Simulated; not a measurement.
# O8K4Au4, a composed functional: a self-consistent calculation at fixed positions

Program: an electronic-structure code (development build), plane waves with its own PAW datasets. The cell is a known structure type with other elements put in, then strained and with its atoms displaced. It was generated, and needn't be a real material.

## Input

Lengths are in Å, energies in eV and positions fractional. Keys for the starting density, mixing and convergence are left out.

```yaml
crystal:
  lattice:
    - [7.213304, 0.106095, 0.095533]
    - [0.110978, 6.894298, 0.176588]
    - [0.072031, 0.127288, 5.060187]
  atoms:
    - { symbol: O, position: [0.285343, 0.056172, 0.253407] }
    - { symbol: O, position: [0.719839, 0.943427, 0.751401] }
    - { symbol: O, position: [0.283231, 0.444019, 0.749153] }
    - { symbol: O, position: [0.717161, 0.558223, 0.25259] }
    - { symbol: K, position: [0.361099, 0.401169, 0.250473] }
    - { symbol: K, position: [0.633966, 0.60016, 0.745651] }
    - { symbol: K, position: [0.362043, 0.094278, 0.747613] }
    - { symbol: K, position: [0.63888, 0.903493, 0.251645] }
    - { symbol: O, position: [0.263784, 0.749647, 0.999355] }
    - { symbol: O, position: [0.743229, 0.252857, 0.500781] }
    - { symbol: O, position: [0.736556, 0.252351, 0.008729] }
    - { symbol: O, position: [0.258884, 0.754171, 0.495314] }
    - { symbol: Au, position: [0.143897, 0.87098, 0.247567] }
    - { symbol: Au, position: [0.85582, 0.127457, 0.753139] }
    - { symbol: Au, position: [0.143339, 0.626443, 0.750701] }
    - { symbol: Au, position: [0.855448, 0.371994, 0.246106] }
kpoints:
  mp_grid: { grid: [3, 3, 4], shift: [0.5, 0.0, 0.0] }
magnetization:
  spin_polarized: false
scf:
  occupations: { method: methfessel_paxton, width: 0.1013 }
  lower_state_search: "off"
hamiltonian:
  pseudopotentials: { kind: paw }
  xc: { exchange: { rpbe: 0.73, rpw86: 0.27 }, correlation: lyp }
basis:
  ecutwfc: 420
```

## Result

- Free energy: -63381.6649 eV per cell, -3961.3541 eV per atom (its zero depends on the PAW datasets)
- Energy extrapolated to zero smearing: -63381.6651 eV per cell
- Valence electrons: 160
- k-points at the start of the run: 19
- Spin: not polarised

Electrons near each atom are the smooth valence density's integral over a sphere (radii in Å: O 0.95, K 1.40, Au 1.40). The spheres may overlap, only waves up to 11 Å⁻¹ are summed, and the values aren't ionic charges.

| Atom | Electrons |
|---|---|
| O 1 | 5.96 |
| O 2 | 6.02 |
| O 3 | 6.11 |
| O 4 | 6.08 |
| K 5 | 7.95 |
| K 6 | 7.94 |
| K 7 | 7.95 |
| K 8 | 7.95 |
| O 9 | 6.01 |
| O 10 | 6.19 |
| O 11 | 6.03 |
| O 12 | 6.18 |
| Au 13 | 19.83 |
| Au 14 | 19.76 |
| Au 15 | 19.78 |
| Au 16 | 19.98 |

Long-wave Fourier components of the smooth valence density, as the integral over the cell of the density times exp(-iG·r), in electrons:

| h k l | d, Å | Re | Im |
|---|---|---|---|
| 1 0 0 | 7.209 | 15.6 | 0.00 |
| 0 1 0 | 6.885 | 0.07 | 0.24 |
| 1 1 0 | 5.055 | 36.8 | -0.09 |
| 0 0 1 | 5.054 | 0.44 | -0.38 |
| 1 -1 0 | 4.907 | -36.7 | 0.13 |
| 1 0 1 | 4.190 | 0.67 | 0.37 |
| 0 1 1 | 4.175 | -0.22 | -0.24 |
| 1 0 -1 | 4.088 | 0.27 | 0.16 |
| 0 1 -1 | 3.980 | 0.21 | -0.31 |
| 1 1 1 | 3.677 | -31.7 | 0.04 |
| 2 0 0 | 3.604 | -53.4 | 0.37 |
| 1 -1 -1 | 3.552 | 31.9 | -0.12 |
| 1 -1 1 | 3.490 | -32.8 | 0.88 |
| 1 1 -1 | 3.479 | 32.2 | 0.51 |

This state isn't known to be the ground state.
